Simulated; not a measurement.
# K4Br3Cl, r2SCAN: a self-consistent calculation at fixed positions

Program: an electronic-structure code (development build), plane waves with its own PAW datasets. The cell is a known structure type with other elements put in, at an estimated volume. It was generated, and needn't be a real material.

## Input

Lengths are in Å, energies in eV and positions fractional. Keys for the starting density, mixing and convergence are left out.

```yaml
crystal:
  lattice:
    - [6.826728, 0.0, 0.0]
    - [0.0, 6.826728, 0.0]
    - [0.0, 0.0, 6.826728]
  atoms:
    - { symbol: K, position: [0.0, 0.0, 0.0] }
    - { symbol: K, position: [0.5, 0.5, 0.0] }
    - { symbol: K, position: [0.5, 0.0, 0.5] }
    - { symbol: K, position: [0.0, 0.5, 0.5] }
    - { symbol: Br, position: [0.0, 0.5, 0.0] }
    - { symbol: Br, position: [0.0, 0.0, 0.5] }
    - { symbol: Br, position: [0.5, 0.0, 0.0] }
    - { symbol: Cl, position: [0.5, 0.5, 0.5] }
kpoints:
  mp_grid: { grid: [3, 3, 3], shift: [0.0, 0.0, 0.0] }
magnetization:
  spin_polarized: false
scf:
  occupations: { method: methfessel_paxton, width: 0.0117 }
  lower_state_search: "off"
hamiltonian:
  pseudopotentials: { kind: paw }
  xc: r2scan
basis:
  ecutwfc: 500
```

## Result

- Free energy: -15648.1432 eV per cell, -1956.0179 eV per atom (its zero depends on the PAW datasets)
- Energy extrapolated to zero smearing: -15648.1432 eV per cell
- Valence electrons: 64
- k-points at the start of the run: 4
- Spin: not polarised

Electrons near each atom are the smooth valence density's integral over a sphere (radii in Å: K 1.40, Br 1.40, Cl 1.28). The spheres may overlap, only waves up to 11 Å⁻¹ are summed, and the values aren't ionic charges.

| Atom | Electrons |
|---|---|
| K 1 | 7.80 |
| K 2 | 7.79 |
| K 3 | 7.79 |
| K 4 | 7.79 |
| Br 5 | 6.10 |
| Br 6 | 6.10 |
| Br 7 | 6.10 |
| Cl 8 | 6.19 |

Long-wave Fourier components of the smooth valence density, as its integral over the cell times exp(-iG·r), in electrons:

| h k l | d, Å | Re | Im |
|---|---|---|---|
| 0 0 1 | 6.827 | -0.25 | 0.00 |
| 0 1 0 | 6.827 | -0.25 | 0.00 |
| 1 0 0 | 6.827 | -0.25 | 0.00 |
| 0 1 1 | 4.827 | 0.42 | 0.00 |
| 0 1 -1 | 4.827 | 0.42 | 0.00 |
| 1 0 1 | 4.827 | 0.42 | 0.00 |
| 1 0 -1 | 4.827 | 0.42 | 0.00 |
| 1 1 0 | 4.827 | 0.42 | 0.00 |
| 1 -1 0 | 4.827 | 0.42 | 0.00 |
| 1 1 1 | 3.941 | 6.75 | 0.00 |
| 1 1 -1 | 3.941 | 6.75 | 0.00 |
| 1 -1 1 | 3.941 | 6.75 | 0.00 |
| 1 -1 -1 | 3.941 | 6.75 | 0.00 |
| 0 0 2 | 3.413 | 37.5 | 0.00 |

This state isn't known to be the ground state.
